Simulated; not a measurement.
# I6Cs2Te, PBE: a self-consistent calculation at fixed positions

Program: an electronic-structure code (development build), plane waves with its own PAW datasets. The cell is strained, with displaced atoms. It was generated, and needn't be a real material.

## Input

Lengths are in Å, energies in eV and positions fractional. Keys for the starting density, mixing and convergence are left out.

```yaml
crystal:
  lattice:
    - [0.005209, 5.861015, 5.777778]
    - [5.859804, 0.038362, 5.744625]
    - [5.866018, 5.834076, 0.032148]
  atoms:
    - { symbol: I, position: [0.759305, 0.263302, 0.251292] }
    - { symbol: I, position: [0.221449, 0.774505, 0.269734] }
    - { symbol: I, position: [0.243807, 0.759341, 0.767653] }
    - { symbol: I, position: [0.756692, 0.199783, 0.800711] }
    - { symbol: I, position: [0.311646, 0.254721, 0.768619] }
    - { symbol: I, position: [0.740756, 0.75637, 0.277971] }
    - { symbol: Cs, position: [0.252891, 0.28773, 0.224625] }
    - { symbol: Cs, position: [0.738406, 0.750744, 0.741458] }
    - { symbol: Te, position: [0.016754, 0.95911, 0.023277] }
kpoints:
  mp_grid: { grid: [3, 3, 3], shift: [0.0, 0.5, 0.0] }
magnetization:
  spin_polarized: false
scf:
  occupations: { method: fermi_dirac }
  lower_state_search: "off"
hamiltonian:
  pseudopotentials: { kind: paw }
  xc: pbe
basis:
  ecutwfc: 420
```

## Result

- Free energy: -63404.9655 eV per cell, -7044.9962 eV per atom (its zero depends on the PAW datasets)
- Energy extrapolated to zero smearing: -63404.9623 eV per cell
- Valence electrons: 136
- k-points at the start of the run: 14
- Spin: not polarised

Electrons near each atom are the smooth valence density's integral over a sphere (radii in Å: I 1.40, Cs 1.40, Te 1.40). The spheres may overlap, only waves up to 11 Å⁻¹ are summed, and the values aren't ionic charges.

| Atom | Electrons |
|---|---|
| I 1 | 15.08 |
| I 2 | 15.16 |
| I 3 | 15.13 |
| I 4 | 15.13 |
| I 5 | 15.07 |
| I 6 | 15.09 |
| Cs 7 | 6.68 |
| Cs 8 | 6.68 |
| Te 9 | 14.01 |

Long-wave Fourier components of the smooth valence density, as the integral over the cell of the density times exp(-iG·r), in electrons:

| h k l | d, Å | Re | Im |
|---|---|---|---|
| 1 1 1 | 6.739 | 8.98 | 1.87 |
| 1 0 0 | 6.731 | 11.4 | -0.10 |
| 0 0 1 | 6.689 | 18.1 | -2.52 |
| 0 1 0 | 6.679 | 18.6 | 3.96 |
| 0 1 1 | 5.860 | 28.8 | -3.83 |
| 1 0 1 | 5.828 | 28.3 | -11.5 |
| 1 1 0 | 5.745 | 30.1 | 10.8 |
| 1 1 2 | 4.136 | -6.09 | 0.10 |
| 1 -1 0 | 4.128 | -4.40 | -7.09 |
| 2 1 1 | 4.115 | 0.32 | 6.94 |
| 1 0 -1 | 4.103 | -4.49 | 6.09 |
| 1 2 1 | 4.102 | -3.05 | 16.8 |
| 0 1 -1 | 4.068 | -2.99 | -7.81 |
| 1 2 2 | 3.531 | 1.69 | 3.89 |

This state isn't known to be the ground state.
